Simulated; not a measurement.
# YbPt5, HSE06: a self-consistent calculation at fixed positions

Program: an electronic-structure code (development build), plane waves with its own PAW datasets. The cell is a known structure type with other elements put in, at an estimated volume. It was generated, and needn't be a real material.

## Input

Lengths are in Å, energies in eV and positions fractional. Keys for the starting density, mixing and convergence are left out.

```yaml
crystal:
  lattice:
    - [2.587213, 4.481181, 0.0]
    - [-2.587213, 4.481181, 0.0]
    - [0.0, 0.0, 4.2041]
  atoms:
    - { symbol: Yb, position: [0.0, 0.0, 0.0], spin: 1.0 }
    - { symbol: Pt, position: [0.3333, 0.3334, 0.0], spin: 0.0 }
    - { symbol: Pt, position: [0.6666, 0.6667, 0.0], spin: 0.0 }
    - { symbol: Pt, position: [0.5, 0.5, 0.5], spin: 0.0 }
    - { symbol: Pt, position: [0.5, 0.0, 0.5], spin: 0.0 }
    - { symbol: Pt, position: [0.0, 0.5, 0.5], spin: 0.0 }
kpoints:
  mp_grid: { grid: [2, 2, 3], shift: [0, 0, 0] }
magnetization:
  spin_polarized: true
scf:
  occupations: { method: fermi_dirac }
hamiltonian:
  pseudopotentials: { kind: paw }
  xc: hse06
basis:
  ecutwfc: 420
```

## Result

The hybrid ran on the mesh above. Its free energy and density were then corrected to a 4×4×4 mesh, by adding the change that a PBE run showed between the two meshes.

- Free energy: -76422.7710 eV per cell, -12737.1285 eV per atom (its zero depends on the PAW datasets)
- Valence electrons: 114
- k-points at the start of the run: 6
- Spin: collinear
- Total spin moment of the cell: about 0.2 μB

Electrons near each atom are the smooth valence density's integral over a sphere (radii in Å: Yb 1.40, Pt 1.40). The spheres may overlap, only waves up to 11 Å⁻¹ are summed, and the values aren't ionic charges. The spin moments are the program's own, from other spheres that don't overlap.

| Atom | Electrons | Spin moment, μB |
|---|---|---|
| Yb 1 | 22.13 | 0.00 |
| Pt 2 | 17.43 | 0.04 |
| Pt 3 | 17.43 | 0.04 |
| Pt 4 | 17.49 | 0.05 |
| Pt 5 | 17.48 | 0.05 |
| Pt 6 | 17.48 | 0.05 |

Long-wave Fourier components of the smooth valence density, as the integral over the cell of the density times exp(-iG·r), in electrons:

| h k l | d, Å | Re | Im |
|---|---|---|---|
| 0 1 0 | 4.481 | -8.62 | 0.00 |
| 1 0 0 | 4.481 | -8.62 | 0.00 |
| 1 1 0 | 4.481 | -8.61 | 0.00 |
| 0 0 1 | 4.204 | 5.73 | 0.00 |
| 0 1 1 | 3.066 | 16.7 | 0.00 |
| 0 1 -1 | 3.066 | 16.7 | 0.00 |
| 1 0 1 | 3.066 | 16.7 | 0.00 |
| 1 0 -1 | 3.066 | 16.7 | 0.00 |
| 1 1 1 | 3.066 | 16.7 | 0.00 |
| 1 1 -1 | 3.066 | 16.7 | 0.00 |
| 1 -1 0 | 2.587 | 24.1 | 0.01 |
| 1 2 0 | 2.587 | 24.1 | -0.01 |
| 2 1 0 | 2.587 | 24.1 | 0.01 |
| 0 2 0 | 2.241 | 28.6 | 0.00 |

This state isn't known to be the ground state. The atoms' spin moments are those before the correction to the finer mesh.
